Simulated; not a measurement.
# LaBi2O4I, r2SCAN: a self-consistent calculation at fixed positions

Program: an electronic-structure code (development build), plane waves with its own PAW datasets. The cell matches entry 1526533 of the Crystallography Open Database, at 1.011 times its volume per atom.

## Input

Lengths are in Å, energies in eV and positions fractional. Keys for the starting density, mixing and convergence are left out.

```yaml
crystal:
  lattice:
    - [4.015784, 0.0, 0.0]
    - [0.0, 4.015784, 0.0]
    - [0.0, 0.0, 9.691681]
  atoms:
    - { symbol: La, position: [0.0, 0.0, 0.0] }
    - { symbol: Bi, position: [0.5, 0.5, 0.7344] }
    - { symbol: Bi, position: [0.5, 0.5, 0.2656] }
    - { symbol: O, position: [0.5, 0.0, 0.847] }
    - { symbol: O, position: [0.0, 0.5, 0.847] }
    - { symbol: O, position: [0.5, 0.0, 0.153] }
    - { symbol: O, position: [0.0, 0.5, 0.153] }
    - { symbol: I, position: [0.0, 0.0, 0.5] }
kpoints:
  mp_grid: { grid: [5, 5, 2], shift: [0.0, 0.0, 0.0] }
magnetization:
  spin_polarized: false
scf:
  occupations: { method: fermi_dirac }
  lower_state_search: "off"
hamiltonian:
  pseudopotentials: { kind: paw }
  xc: r2scan
basis:
  ecutwfc: 500
```

## Result

- Free energy: -40895.1060 eV per cell, -5111.8883 eV per atom (its zero depends on the PAW datasets)
- Energy extrapolated to zero smearing: -40895.1060 eV per cell
- Valence electrons: 82
- k-points at the start of the run: 12
- Spin: not polarised

Electrons near each atom are the smooth valence density's integral over a sphere (radii in Å: La 1.40, Bi 1.40, O 0.95, I 1.40). The spheres may overlap, only waves up to 11 Å⁻¹ are summed, and the values aren't ionic charges.

| Atom | Electrons |
|---|---|
| La 1 | 8.22 |
| Bi 2 | 12.62 |
| Bi 3 | 12.62 |
| O 4 | 5.69 |
| O 5 | 5.69 |
| O 6 | 5.69 |
| O 7 | 5.69 |
| I 8 | 15.14 |

Long-wave Fourier components of the smooth valence density, as its integral over the cell times exp(-iG·r), in electrons:

| h k l | d, Å | Re | Im |
|---|---|---|---|
| 0 0 1 | 9.692 | 4.47 | 0.00 |
| 0 0 2 | 4.846 | -8.74 | 0.00 |
| 0 1 0 | 4.016 | -1.36 | 0.00 |
| 1 0 0 | 4.016 | -1.36 | 0.00 |
| 0 1 1 | 3.710 | -4.41 | 0.00 |
| 0 1 -1 | 3.710 | -4.41 | 0.00 |
| 1 0 1 | 3.710 | -4.41 | 0.00 |
| 1 0 -1 | 3.710 | -4.41 | 0.00 |
| 0 0 3 | 3.231 | -19.7 | 0.00 |
| 0 1 2 | 3.092 | 30.5 | 0.00 |
| 0 1 -2 | 3.092 | 30.5 | 0.00 |
| 1 0 2 | 3.092 | 30.5 | 0.00 |
| 1 0 -2 | 3.092 | 30.5 | 0.00 |
| 1 1 0 | 2.840 | 10.5 | 0.00 |

This state isn't known to be the ground state.
